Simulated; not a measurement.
# F5Bi, r2SCAN: a self-consistent calculation at fixed positions

Program: an electronic-structure code (development build), plane waves with its own PAW datasets. The cell is a known structure type with other elements put in, at an estimated volume, with no exact symmetry. It was generated, and needn't be a real material.

## Input

Lengths are in Å, energies in eV and positions fractional. Keys for the starting density, mixing and convergence are left out.

```yaml
crystal:
  lattice:
    - [0.01034644, -0.01528185, 4.22199972]
    - [3.3047098, -3.22355558, 2.13094154]
    - [3.35611047, 3.28530268, -2.11484048]
  atoms:
    - { symbol: F, position: [0.1154, 0.150183, 0.383179] }
    - { symbol: F, position: [0.281014, 0.617055, 0.176284] }
    - { symbol: F, position: [0.884416, 0.823094, 0.618661] }
    - { symbol: F, position: [0.751407, 0.334368, 0.822108] }
    - { symbol: Bi, position: [0.018484, 0.966783, 0.990446] }
    - { symbol: F, position: [0.484533, 0.016604, 0.014514] }
kpoints:
  mp_grid: { grid: [5, 4, 4], shift: [0.5, 0.0, 0.5] }
magnetization:
  spin_polarized: false
scf:
  occupations: { method: fermi_dirac, width: 0.0104 }
  lower_state_search: "off"
hamiltonian:
  pseudopotentials: { kind: paw }
  xc: r2scan
basis:
  ecutwfc: 500
```

## Result

- Free energy: -16456.1514 eV per cell, -2742.6919 eV per atom (its zero depends on the PAW datasets)
- Energy extrapolated to zero smearing: -16456.1514 eV per cell
- Valence electrons: 50
- k-points at the start of the run: 40
- Spin: not polarised

Electrons near each atom are the smooth valence density's integral over a sphere (radii in Å: F 0.96, Bi 1.40). The spheres may overlap, only waves up to 11 Å⁻¹ are summed, and the values aren't ionic charges.

| Atom | Electrons |
|---|---|
| F 1 | 6.68 |
| F 2 | 6.79 |
| F 3 | 6.76 |
| F 4 | 6.78 |
| Bi 5 | 13.72 |
| F 6 | 6.78 |

Long-wave Fourier components of the smooth valence density, as the integral over the cell of the density times exp(-iG·r), in electrons:

| h k l | d, Å | Re | Im |
|---|---|---|---|
| 0 0 1 | 4.693 | 13.1 | 0.11 |
| 0 1 0 | 4.606 | 15.3 | 0.78 |
| 1 1 0 | 3.574 | 10.7 | 1.16 |
| 1 0 -1 | 3.558 | 11.8 | -3.73 |
| 1 1 -1 | 3.551 | 10.9 | 0.58 |
| 1 0 0 | 3.528 | 10.8 | -1.50 |
| 0 1 1 | 3.330 | 7.47 | 1.00 |
| 0 1 -1 | 3.246 | 5.12 | -0.26 |
| 1 1 1 | 2.439 | 4.39 | 1.44 |
| 1 0 -2 | 2.437 | 3.62 | -3.74 |
| 1 2 0 | 2.422 | -16.6 | -1.00 |
| 1 1 -2 | 2.418 | -17.0 | -2.28 |
| 1 0 1 | 2.408 | -17.0 | 0.53 |
| 1 -1 -1 | 2.404 | -16.1 | -0.69 |

This state isn't known to be the ground state.
